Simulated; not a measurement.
# S2O8Mn2, PBE: a self-consistent calculation at fixed positions

Program: an electronic-structure code (development build), plane waves with its own PAW datasets. The cell is a slab in vacuum. It was generated, and needn't be a real material.

## Input

Lengths are in Å, energies in eV and positions fractional. Keys for the starting density, mixing and convergence are left out.

```yaml
crystal:
  lattice:
    - [8.563369, 0.0, 0.0]
    - [-1.141019, -4.778341, 0.0]
    - [0.0, 0.0, 13.854914]
  atoms:
    - { symbol: S, position: [0.388092, 0.208519, 0.161058] }
    - { symbol: S, position: [0.988669, 0.412825, 0.21229] }
    - { symbol: O, position: [0.311952, 0.019553, 0.240745] }
    - { symbol: O, position: [0.804519, 0.474874, 0.247613] }
    - { symbol: O, position: [0.085499, 0.598915, 0.134023] }
    - { symbol: O, position: [0.571801, 0.106758, 0.12915] }
    - { symbol: Mn, position: [0.066736, 0.964601, 0.051677] }
    - { symbol: Mn, position: [0.699644, 0.821514, 0.175604] }
    - { symbol: O, position: [0.476179, 0.493929, 0.188749] }
    - { symbol: O, position: [0.943491, 0.089044, 0.179769] }
    - { symbol: O, position: [0.794713, 0.728443, 0.030266] }
    - { symbol: O, position: [0.307738, 0.134597, 0.042205] }
kpoints:
  mp_grid: { grid: [2, 4, 1], shift: [0.5, 0.5, 0.0] }
magnetization:
  spin_polarized: false
scf:
  occupations: { method: fermi_dirac }
  lower_state_search: "off"
hamiltonian:
  pseudopotentials: { kind: paw }
  xc: pbe
basis:
  ecutwfc: 420
```

## Result

- Free energy: -14124.6459 eV per cell, -1177.0538 eV per atom (its zero depends on the PAW datasets)
- Energy extrapolated to zero smearing: -14124.3376 eV per cell
- Valence electrons: 90
- k-points at the start of the run: 4
- Spin: not polarised

Electrons near each atom are the smooth valence density's integral over a sphere (radii in Å: S 1.32, O 0.95, Mn 1.40). The spheres may overlap, only waves up to 11 Å⁻¹ are summed, and the values aren't ionic charges.

| Atom | Electrons |
|---|---|
| S 1 | 7.94 |
| S 2 | 7.05 |
| O 3 | 5.77 |
| O 4 | 5.53 |
| O 5 | 5.79 |
| O 6 | 5.52 |
| Mn 7 | 13.93 |
| Mn 8 | 13.89 |
| O 9 | 5.85 |
| O 10 | 5.72 |
| O 11 | 5.28 |
| O 12 | 5.52 |

Long-wave Fourier components of the smooth valence density, as its integral over the cell times exp(-iG·r), in electrons:

| h k l | d, Å | Re | Im |
|---|---|---|---|
| 0 0 1 | 13.855 | 49.5 | -62.1 |
| 1 0 0 | 8.329 | 8.28 | 5.76 |
| 1 0 1 | 7.138 | 16.1 | -1.46 |
| 1 0 -1 | 7.138 | 0.53 | 0.49 |
| 0 0 2 | 6.928 | -13.4 | -51.3 |
| 1 0 2 | 5.326 | 13.3 | -12.7 |
| 1 0 -2 | 5.326 | 5.69 | -8.03 |
| 0 1 0 | 4.778 | 17.0 | 4.74 |
| 1 -1 0 | 4.635 | 18.3 | -14.1 |
| 0 0 3 | 4.618 | -22.7 | -4.97 |
| 0 1 1 | 4.517 | 17.7 | -0.89 |
| 0 1 -1 | 4.517 | 14.9 | 11.0 |
| 1 -1 1 | 4.396 | 12.2 | -17.1 |
| 1 -1 -1 | 4.396 | 20.7 | -3.74 |

This state isn't known to be the ground state.
